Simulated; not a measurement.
# Ti2Pr2Sb2, a composed functional: a self-consistent calculation at fixed positions

Program: an electronic-structure code (development build), plane waves with its own PAW datasets. The cell is a known structure type with other elements put in, at an estimated volume. It was generated, and needn't be a real material.

## Input

Lengths are in Å, energies in eV and positions fractional. Keys for the starting density, mixing and convergence are left out.

```yaml
crystal:
  lattice:
    - [4.277646, 0.0, 0.0]
    - [0.0, 4.277646, 0.0]
    - [0.0, 0.0, 8.179166]
  atoms:
    - { symbol: Ti, position: [0.75, 0.25, 0.0] }
    - { symbol: Ti, position: [0.25, 0.75, 0.0] }
    - { symbol: Pr, position: [0.25, 0.25, 0.65] }
    - { symbol: Pr, position: [0.75, 0.75, 0.35] }
    - { symbol: Sb, position: [0.25, 0.25, 0.222] }
    - { symbol: Sb, position: [0.75, 0.75, 0.778] }
kpoints:
  mp_grid: { grid: [4, 4, 3], shift: [0.5, 0.5, 0.5] }
magnetization:
  spin_polarized: false
scf:
  occupations: { method: fermi_dirac }
  lower_state_search: standard
hamiltonian:
  pseudopotentials: { kind: paw }
  xc: { exchange: r2scan, correlation: pbe }
basis:
  ecutwfc: 500
```

## Result

- Free energy: -31903.2409 eV per cell, -5317.2068 eV per atom (its zero depends on the PAW datasets)
- Energy extrapolated to zero smearing: -31902.8735 eV per cell
- Valence electrons: 80
- k-points at the start of the run: 24 (the crystal's symmetry wasn't imposed)
- Spin: not polarised

Electrons near each atom are the smooth valence density's integral over a sphere (radii in Å: Ti 1.40, Pr 1.40, Sb 1.40). The spheres may overlap, only waves up to 11 Å⁻¹ are summed, and the values aren't ionic charges.

| Atom | Electrons |
|---|---|
| Ti 1 | 10.80 |
| Ti 2 | 10.80 |
| Pr 3 | 10.38 |
| Pr 4 | 10.38 |
| Sb 5 | 13.39 |
| Sb 6 | 13.39 |

Long-wave Fourier components of the smooth valence density, as its integral over the cell times exp(-iG·r), in electrons:

| h k l | d, Å | Re | Im |
|---|---|---|---|
| 0 0 1 | 8.179 | 13.7 | 0.00 |
| 0 0 2 | 4.090 | -7.75 | 0.00 |
| 0 1 1 | 3.791 | -8.87 | 0.00 |
| 0 1 -1 | 3.791 | 8.87 | 0.00 |
| 1 0 1 | 3.791 | -8.86 | 0.00 |
| 1 0 -1 | 3.791 | 8.83 | 0.00 |
| 1 1 0 | 3.025 | -14.6 | 0.00 |
| 1 -1 0 | 3.025 | 14.6 | 0.00 |
| 0 1 2 | 2.956 | -16.2 | 0.00 |
| 0 1 -2 | 2.956 | 16.2 | 0.00 |
| 1 0 2 | 2.956 | -16.2 | 0.00 |
| 1 0 -2 | 2.956 | 16.3 | 0.00 |
| 1 1 1 | 2.837 | 16.7 | 0.00 |
| 1 1 -1 | 2.837 | 16.7 | 0.00 |

This state isn't known to be the ground state.
